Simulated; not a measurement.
# CaMg2As2, PBE0: a self-consistent calculation at fixed positions

Program: an electronic-structure code (development build), plane waves with its own PAW datasets. The cell is strained, with displaced atoms. It was generated, and needn't be a real material.

## Input

Lengths are in Å, energies in eV and positions fractional. Keys for the starting density, mixing and convergence are left out.

```yaml
crystal:
  lattice:
    - [2.253811, 3.681266, -0.077124]
    - [-2.317096, 3.717804, 0.064284]
    - [-0.232313, -0.012178, 6.981881]
  atoms:
    - { symbol: Ca, position: [0.986515, 0.987727, 0.017382] }
    - { symbol: Mg, position: [0.338995, 0.321153, 0.63859] }
    - { symbol: Mg, position: [0.67393, 0.637119, 0.381148] }
    - { symbol: As, position: [0.314563, 0.34104, 0.25538] }
    - { symbol: As, position: [0.660404, 0.652673, 0.760701] }
kpoints:
  mp_grid: { grid: [3, 3, 2], shift: [0, 0, 0] }
magnetization:
  spin_polarized: false
scf:
  occupations: { method: fermi_dirac }
hamiltonian:
  pseudopotentials: { kind: paw }
  xc: pbe0
basis:
  ecutwfc: 420
```

## Result

The hybrid ran on the mesh above. Its free energy and density were then corrected to a 5×5×3 mesh, by adding the change that a PBE run showed between the two meshes.

- Free energy: -15385.8872 eV per cell, -3077.1774 eV per atom (its zero depends on the PAW datasets)
- Valence electrons: 60
- k-points at the start of the run: 10
- Spin: not polarised

Electrons near each atom are the smooth valence density's integral over a sphere (radii in Å: Ca 1.40, Mg 1.40, As 1.40). The spheres may overlap, only waves up to 11 Å⁻¹ are summed, and the values aren't ionic charges.

| Atom | Electrons |
|---|---|
| Ca 1 | 8.37 |
| Mg 2 | 9.00 |
| Mg 3 | 9.00 |
| As 4 | 14.23 |
| As 5 | 14.21 |

Long-wave Fourier components of the smooth valence density, as the integral over the cell of the density times exp(-iG·r), in electrons:

| h k l | d, Å | Re | Im |
|---|---|---|---|
| 0 0 1 | 6.971 | -3.53 | -0.17 |
| 0 1 0 | 3.913 | -15.0 | -0.85 |
| 1 0 0 | 3.855 | -12.0 | 0.01 |
| 1 1 0 | 3.699 | -11.4 | -0.65 |
| 0 1 1 | 3.492 | 2.29 | 1.40 |
| 0 0 2 | 3.486 | -16.7 | 0.96 |
| 1 0 -1 | 3.457 | 21.2 | 3.62 |
| 0 1 -1 | 3.338 | 20.4 | 1.71 |
| 1 0 1 | 3.296 | 0.99 | -2.15 |
| 1 1 -1 | 3.273 | 0.84 | 0.92 |
| 1 1 1 | 3.262 | 19.8 | 1.07 |
| 0 1 2 | 2.674 | 3.95 | -1.60 |
| 1 0 -2 | 2.661 | 25.7 | 4.13 |
| 1 1 -2 | 2.542 | 1.10 | 0.93 |

This state isn't known to be the ground state.
